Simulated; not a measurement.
# In8O16Cd4, a composed functional: a self-consistent calculation at fixed positions

Program: an electronic-structure code (development build), plane waves with its own PAW datasets. The cell is a slab in vacuum. It was generated, and needn't be a real material.

## Input

Lengths are in Å, energies in eV and positions fractional. Keys for the starting density, mixing and convergence are left out.

```yaml
crystal:
  lattice:
    - [6.564537, 0.0, 0.0]
    - [-0.097647, 6.669346, 0.0]
    - [0.0, 0.0, 25.2591438]
  atoms:
    - { symbol: In, position: [0.220461, 0.089008, 0.47966991] }
    - { symbol: In, position: [0.762792, 0.578154, 0.66058574] }
    - { symbol: In, position: [0.944119, 0.828816, 0.38785139] }
    - { symbol: In, position: [0.485914, 0.309899, 0.56965093] }
    - { symbol: In, position: [0.456586, 0.804174, 0.38607109] }
    - { symbol: In, position: [0.994299, 0.327739, 0.57375529] }
    - { symbol: In, position: [0.219108, 0.548843, 0.47751099] }
    - { symbol: In, position: [0.760959, 0.068018, 0.65659013] }
    - { symbol: O, position: [0.713798, 0.055766, 0.37977961] }
    - { symbol: O, position: [0.220585, 0.535845, 0.56661797] }
    - { symbol: O, position: [0.453749, 0.819234, 0.47183335] }
    - { symbol: O, position: [0.973806, 0.317232, 0.65553886] }
    - { symbol: O, position: [0.429169, 0.322871, 0.48179822] }
    - { symbol: O, position: [0.987017, 0.832401, 0.66111983] }
    - { symbol: O, position: [0.209792, 0.026008, 0.39244473] }
    - { symbol: O, position: [0.734816, 0.566601, 0.56899359] }
    - { symbol: O, position: [0.99622, 0.31575, 0.48326193] }
    - { symbol: O, position: [0.526778, 0.830693, 0.6634882] }
    - { symbol: O, position: [0.20135, 0.576776, 0.39433218] }
    - { symbol: O, position: [0.731376, 0.089509, 0.57418063] }
    - { symbol: O, position: [0.699091, 0.580538, 0.38686457] }
    - { symbol: O, position: [0.239895, 0.085576, 0.56666066] }
    - { symbol: O, position: [0.992985, 0.808858, 0.47323987] }
    - { symbol: O, position: [0.523909, 0.315273, 0.65658207] }
    - { symbol: Cd, position: [0.714224, 0.318765, 0.42833757] }
    - { symbol: Cd, position: [0.256926, 0.800504, 0.61143488] }
    - { symbol: Cd, position: [0.201149, 0.314851, 0.3365118] }
    - { symbol: Cd, position: [0.735284, 0.811899, 0.52330908] }
kpoints:
  mp_grid: { grid: [3, 3, 1], shift: [0.0, 0.5, 0.0] }
magnetization:
  spin_polarized: false
scf:
  occupations: { method: fermi_dirac }
  lower_state_search: "off"
hamiltonian:
  pseudopotentials: { kind: paw }
  xc: { exchange: r2scan, correlation: pbe }
efield:
  axis: 3
  dipole_correction: true
basis:
  ecutwfc: 500
```

## Result

- Free energy: -87056.1396 eV per cell, -3109.1478 eV per atom (its zero depends on the PAW datasets)
- Energy extrapolated to zero smearing: -87055.9889 eV per cell
- Valence electrons: 280
- k-points at the start of the run: 5
- Spin: not polarised

Electrons near each atom are the smooth valence density's integral over a sphere (radii in Å: In 1.40, O 0.95, Cd 1.40). The spheres may overlap, only waves up to 11 Å⁻¹ are summed, and the values aren't ionic charges.

| Atom | Electrons |
|---|---|
| In 1 | 11.53 |
| In 2 | 11.25 |
| In 3 | 11.37 |
| In 4 | 11.41 |
| In 5 | 11.36 |
| In 6 | 11.60 |
| In 7 | 11.61 |
| In 8 | 11.49 |
| O 9 | 5.60 |
| O 10 | 5.75 |
| O 11 | 5.64 |
| O 12 | 5.65 |
| O 13 | 5.76 |
| O 14 | 5.59 |
| O 15 | 5.65 |
| O 16 | 5.68 |
| O 17 | 5.71 |
| O 18 | 5.55 |
| O 19 | 5.64 |
| O 20 | 5.70 |
| O 21 | 5.63 |
| O 22 | 5.69 |
| O 23 | 5.68 |
| O 24 | 5.54 |
| Cd 25 | 18.75 |
| Cd 26 | 18.72 |
| Cd 27 | 18.47 |
| Cd 28 | 18.87 |

Long-wave Fourier components of the smooth valence density, as its integral over the cell times exp(-iG·r), in electrons:

| h k l | d, Å | Re | Im |
|---|---|---|---|
| 0 0 1 | 25.259 | -222 | 14.1 |
| 0 0 2 | 12.630 | 90.3 | -13.1 |
| 0 0 3 | 8.420 | 23.7 | -1.87 |
| 0 1 0 | 6.669 | -2.82 | -1.16 |
| 1 0 0 | 6.564 | 5.64 | 0.44 |
| 0 1 1 | 6.448 | -7.91 | 3.54 |
| 0 1 -1 | 6.448 | 12.4 | -4.72 |
| 1 0 1 | 6.353 | -24.4 | -1.18 |
| 1 0 -1 | 6.353 | 18.3 | 3.10 |
| 0 0 4 | 6.315 | -59.1 | 14.3 |
| 0 1 2 | 5.897 | 6.25 | -0.68 |
| 0 1 -2 | 5.897 | -9.47 | 5.96 |
| 1 0 2 | 5.824 | 15.2 | -2.12 |
| 1 0 -2 | 5.824 | -19.0 | -5.19 |

This state isn't known to be the ground state.
